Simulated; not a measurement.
# Ti2Si2Hf, a composed functional: a self-consistent calculation at fixed positions

Program: an electronic-structure code (development build), plane waves with its own PAW datasets. The cell is a known structure type with other elements put in, at an estimated volume. It was generated, and needn't be a real material.

## Input

Lengths are in Å, energies in eV and positions fractional. Keys for the starting density, mixing and convergence are left out.

```yaml
crystal:
  lattice:
    - [0.0, 3.930973, 0.0]
    - [3.930973, 0.0, 0.0]
    - [1.965486, 1.965486, -5.071375]
  atoms:
    - { symbol: Ti, position: [0.75, 0.25, 0.5], spin: 1.0 }
    - { symbol: Ti, position: [0.25, 0.75, 0.5], spin: 1.0 }
    - { symbol: Si, position: [0.375, 0.375, 0.25] }
    - { symbol: Si, position: [0.625, 0.625, 0.75] }
    - { symbol: Hf, position: [0.0, 0.0, 0.0] }
kpoints:
  mp_grid: { grid: [3, 3, 2], shift: [0, 0, 0] }
magnetization:
  spin_polarized: true
scf:
  occupations: { method: cold, width: 0.0108 }
hamiltonian:
  pseudopotentials: { kind: paw }
  xc:
    exchange: pbe
    correlation: pbe
    exx: { coeff: 0.389, omega: 0.201 }
basis:
  ecutwfc: 420
```

## Result

The hybrid ran on the mesh above. Its free energy and density were then corrected to a 5×5×4 mesh, by adding the change that a PBE run showed between the two meshes.

- Free energy: -21994.1356 eV per cell, -4398.8271 eV per atom (its zero depends on the PAW datasets)
- Valence electrons: 58
- Spin: collinear
- Total spin moment of the cell: about -0.2 μB

Electrons near each atom are the smooth valence density's integral over a sphere (radii in Å: Ti 1.40, Si 1.40, Hf 1.40). The spheres may overlap, only waves up to 11 Å⁻¹ are summed, and the values aren't ionic charges. The spin moments are the program's own, from other spheres that don't overlap.

| Atom | Electrons | Spin moment, μB |
|---|---|---|
| Ti 1 | 11.53 | -0.21 |
| Ti 2 | 11.54 | -0.08 |
| Si 3 | 4.03 | 0.00 |
| Si 4 | 4.03 | 0.00 |
| Hf 5 | 23.68 | -0.16 |

Long-wave Fourier components of the smooth valence density, as its integral over the cell times exp(-iG·r), in electrons:

| h k l | d, Å | Re | Im |
|---|---|---|---|
| 0 0 1 | 5.071 | 2.20 | 0.00 |
| 0 1 1 | 3.665 | 17.0 | 0.01 |
| 1 0 1 | 3.665 | 17.0 | -0.01 |
| 0 1 0 | 3.665 | 17.0 | -0.01 |
| 1 0 0 | 3.665 | 17.0 | 0.01 |
| 1 1 1 | 2.780 | 4.56 | 0.00 |
| 1 -1 0 | 2.780 | 4.52 | 0.00 |
| 0 1 2 | 2.563 | 16.3 | 0.03 |
| 1 0 2 | 2.563 | 16.3 | -0.03 |
| 0 1 -1 | 2.563 | 16.3 | -0.03 |
| 1 0 -1 | 2.563 | 16.3 | 0.03 |
| 0 0 2 | 2.536 | 26.4 | 0.00 |
| 1 -1 1 | 2.438 | 26.6 | 0.00 |
| 1 -1 -1 | 2.438 | 26.6 | 0.00 |

This state isn't known to be the ground state.
